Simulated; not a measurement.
# SBi2Te2, BLYP with spin-orbit coupling: a self-consistent calculation at fixed positions

Program: an electronic-structure code (development build), plane waves with its own PAW datasets. The cell is strained, with displaced atoms. It was generated, and needn't be a real material.

## Input

Lengths are in Å, energies in eV and positions fractional. Keys for the starting density, mixing and convergence are left out.

```yaml
crystal:
  lattice:
    - [0.905191, -4.17743, -0.002304]
    - [0.908024, -1.994381, -3.675807]
    - [9.363067, 4.165169, -0.012864]
  atoms:
    - { symbol: S, position: [0.020005, 0.951412, 0.003402] }
    - { symbol: Bi, position: [0.815719, 0.613266, 0.173462] }
    - { symbol: Bi, position: [0.257355, 0.385587, 0.843331] }
    - { symbol: Te, position: [0.555621, 0.204034, 0.354019] }
    - { symbol: Te, position: [0.398697, 0.786757, 0.646875] }
kpoints:
  mp_grid: { grid: [5, 5, 2], shift: [0.0, 0.5, 0.5] }
magnetization:
  noncollinear: true
  spin_orbit: true
scf:
  occupations: { method: fermi_dirac, width: 0.0481 }
hamiltonian:
  pseudopotentials: { kind: paw_fr }
  xc: blyp
basis:
  ecutwfc: 420
```

## Result

- Free energy: -39842.7607 eV per cell, -7968.5521 eV per atom (its zero depends on the PAW datasets)
- Energy extrapolated to zero smearing: -39842.7606 eV per cell
- Valence electrons: 68
- k-points at the start of the run: 25
- Spin: spinor wavefunctions, with every site's spin moment under 0.01 μB

Electrons near each atom are the smooth valence density's integral over a sphere (radii in Å: S 1.32, Bi 1.40, Te 1.40). The spheres may overlap, only waves up to 11 Å⁻¹ are summed, and the values aren't ionic charges.

| Atom | Electrons |
|---|---|
| S 1 | 5.28 |
| Bi 2 | 12.78 |
| Bi 3 | 12.74 |
| Te 4 | 14.08 |
| Te 5 | 14.05 |

Long-wave Fourier components of the smooth valence density, as its integral over the cell times exp(-iG·r), in electrons:

| h k l | d, Å | Re | Im |
|---|---|---|---|
| 0 0 1 | 9.952 | 1.42 | -0.80 |
| 0 0 2 | 4.976 | -13.4 | 0.97 |
| 1 1 0 | 3.679 | -6.02 | 4.76 |
| 0 1 0 | 3.674 | -5.34 | 1.15 |
| 1 0 -1 | 3.671 | -7.16 | 2.60 |
| 0 1 1 | 3.598 | -13.3 | 0.29 |
| 1 0 0 | 3.593 | -12.1 | -3.89 |
| 1 1 -1 | 3.591 | -13.5 | -3.18 |
| 1 1 1 | 3.327 | 0.22 | 7.16 |
| 0 0 3 | 3.317 | 4.93 | 2.37 |
| 0 1 -1 | 3.313 | -0.98 | 0.47 |
| 1 0 -2 | 3.312 | 0.67 | 3.89 |
| 0 1 2 | 3.153 | 35.2 | -0.39 |
| 1 0 1 | 3.148 | 35.4 | -2.22 |

This state isn't known to be the ground state.
